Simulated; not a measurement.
# K2Te2F12N, r2SCAN: a self-consistent calculation at fixed positions

Program: an electronic-structure code (development build), plane waves with its own PAW datasets. The cell is a crystal's, with a point defect. It was generated, and needn't be a real material.

## Input

Lengths are in Å, energies in eV and positions fractional. Keys for the starting density, mixing and convergence are left out.

```yaml
crystal:
  lattice:
    - [4.058075, 6.229978, 0.02776]
    - [4.216378, -6.33593, 0.096515]
    - [-0.090497, 0.03351, -6.189356]
  atoms:
    - { symbol: K, position: [0.259304, 0.747106, 0.532583] }
    - { symbol: K, position: [0.775355, 0.256154, 0.474906] }
    - { symbol: Te, position: [0.517695, 0.011202, 0.983757] }
    - { symbol: Te, position: [0.984579, 0.504827, 0.998066] }
    - { symbol: F, position: [0.433801, 0.547604, 0.852103] }
    - { symbol: F, position: [0.046992, 0.909558, 0.877858] }
    - { symbol: F, position: [0.554618, 0.417979, 0.16605] }
    - { symbol: F, position: [0.923441, 0.077175, 0.130252] }
    - { symbol: F, position: [0.676265, 0.919765, 0.741621] }
    - { symbol: F, position: [0.803586, 0.563497, 0.726241] }
    - { symbol: F, position: [0.901851, 0.6647, 0.240418] }
    - { symbol: F, position: [0.566406, 0.78984, 0.25351] }
    - { symbol: F, position: [0.278518, 0.04942, 0.251484] }
    - { symbol: F, position: [0.173564, 0.418506, 0.275655] }
    - { symbol: F, position: [0.104682, 0.318762, 0.768766] }
    - { symbol: F, position: [0.412536, 0.181749, 0.764621] }
    - { symbol: "N", position: [0.676089, 0.678211, 0.499974] }
kpoints:
  mp_grid: { grid: [3, 3, 3], shift: [0.5, 0.0, 0.0] }
magnetization:
  spin_polarized: false
scf:
  occupations: { method: fermi_dirac, width: 0.0282 }
  lower_state_search: "off"
hamiltonian:
  pseudopotentials: { kind: paw }
  xc: r2scan
basis:
  ecutwfc: 500
```

## Result

- Free energy: -27152.8468 eV per cell, -1597.2263 eV per atom (its zero depends on the PAW datasets)
- Energy extrapolated to zero smearing: -27152.8193 eV per cell
- Valence electrons: 139
- k-points at the start of the run: 14
- Spin: not polarised

Electrons near each atom are the smooth valence density's integral over a sphere (radii in Å: K 1.40, Te 1.40, F 0.96, N 1.02). The spheres may overlap, only waves up to 11 Å⁻¹ are summed, and the values aren't ionic charges.

| Atom | Electrons |
|---|---|
| K 1 | 7.80 |
| K 2 | 7.80 |
| Te 3 | 13.43 |
| Te 4 | 13.43 |
| F 5 | 6.43 |
| F 6 | 6.44 |
| F 7 | 6.44 |
| F 8 | 6.45 |
| F 9 | 6.59 |
| F 10 | 6.58 |
| F 11 | 6.59 |
| F 12 | 6.54 |
| F 13 | 6.52 |
| F 14 | 6.54 |
| F 15 | 6.53 |
| F 16 | 6.54 |
| N 17 | 3.83 |

Long-wave Fourier components of the smooth valence density, as its integral over the cell times exp(-iG·r), in electrons:

| h k l | d, Å | Re | Im |
|---|---|---|---|
| 0 1 0 | 6.989 | -4.60 | 3.03 |
| 1 0 0 | 6.829 | -1.16 | 5.96 |
| 1 -1 0 | 6.281 | -13.4 | 0.01 |
| 0 0 1 | 6.187 | 23.5 | 1.01 |
| 0 1 -1 | 4.705 | 2.96 | -6.41 |
| 1 0 -1 | 4.628 | 3.33 | 1.41 |
| 0 1 1 | 4.564 | 5.85 | -3.53 |
| 1 0 1 | 4.543 | 2.29 | -4.44 |
| 1 -1 1 | 4.431 | -4.08 | -3.80 |
| 1 -1 -1 | 4.385 | -3.31 | -1.94 |
| 1 1 0 | 4.135 | -25.1 | -4.62 |
| 1 -2 0 | 3.774 | -4.02 | -1.13 |
| 2 -1 0 | 3.699 | -2.71 | -2.28 |
| 0 2 0 | 3.494 | 19.9 | -2.06 |

This state isn't known to be the ground state.
